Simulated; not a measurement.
# Pd2Bi2, a composed functional: a self-consistent calculation at fixed positions

Program: an electronic-structure code (development build), plane waves with its own PAW datasets. The cell is a known structure type with other elements put in, then strained and with its atoms displaced. It was generated, and needn't be a real material.

## Input

Lengths are in Å, energies in eV and positions fractional. Keys for the starting density, mixing and convergence are left out.

```yaml
crystal:
  lattice:
    - [4.280872, 0.048536, -0.045799]
    - [-2.098403, 3.654283, 0.001517]
    - [-0.05827, -0.031413, 5.407733]
  atoms:
    - { symbol: Pd, position: [0.990186, 0.980711, 0.992969] }
    - { symbol: Pd, position: [0.977328, 0.994448, 0.494047] }
    - { symbol: Bi, position: [0.342046, 0.669036, 0.237914] }
    - { symbol: Bi, position: [0.674464, 0.333953, 0.758016] }
kpoints:
  mp_grid: { grid: [3, 3, 2], shift: [0, 0, 0] }
magnetization:
  spin_polarized: false
scf:
  occupations: { method: gaussian, width: 0.0129 }
hamiltonian:
  pseudopotentials: { kind: paw }
  xc: { exchange: pbesol, correlation: pbesol, exx: { coeff: 0.439 } }
basis:
  ecutwfc: 420
```

## Result

The hybrid ran on the mesh above. Its free energy and density were then corrected to a 5×5×4 mesh, by adding the change that a PBEsol run showed between the two meshes.

- Free energy: -38524.2312 eV per cell, -9631.0578 eV per atom (its zero depends on the PAW datasets)
- Valence electrons: 66
- k-points at the start of the run: 10
- Spin: not polarised

Electrons near each atom are the smooth valence density's integral over a sphere (radii in Å: Pd 1.40, Bi 1.40). The spheres may overlap, only waves up to 11 Å⁻¹ are summed, and the values aren't ionic charges.

| Atom | Electrons |
|---|---|
| Pd 1 | 17.59 |
| Pd 2 | 17.51 |
| Bi 3 | 12.85 |
| Bi 4 | 12.86 |

Long-wave Fourier components of the smooth valence density, as its integral over the cell times exp(-iG·r), in electrons:

| h k l | d, Å | Re | Im |
|---|---|---|---|
| 0 0 1 | 5.407 | 1.49 | 0.12 |
| 1 0 0 | 3.736 | 17.3 | 3.27 |
| 0 1 0 | 3.678 | 17.3 | 2.19 |
| 1 -1 0 | 3.663 | 17.2 | 1.05 |
| 1 0 -1 | 3.109 | 13.6 | -1.92 |
| 0 1 -1 | 3.057 | -14.4 | 1.26 |
| 1 -1 -1 | 3.050 | -14.3 | -1.29 |
| 1 0 1 | 3.039 | -14.1 | -0.33 |
| 0 1 1 | 3.025 | 13.1 | 1.15 |
| 1 -1 1 | 3.015 | 13.2 | -2.28 |
| 0 0 2 | 2.703 | 7.50 | 1.40 |
| 1 0 -2 | 2.216 | 23.5 | -0.12 |
| 0 1 -2 | 2.190 | 20.8 | -0.19 |
| 1 -1 -2 | 2.188 | 20.8 | -1.24 |

This state isn't known to be the ground state.
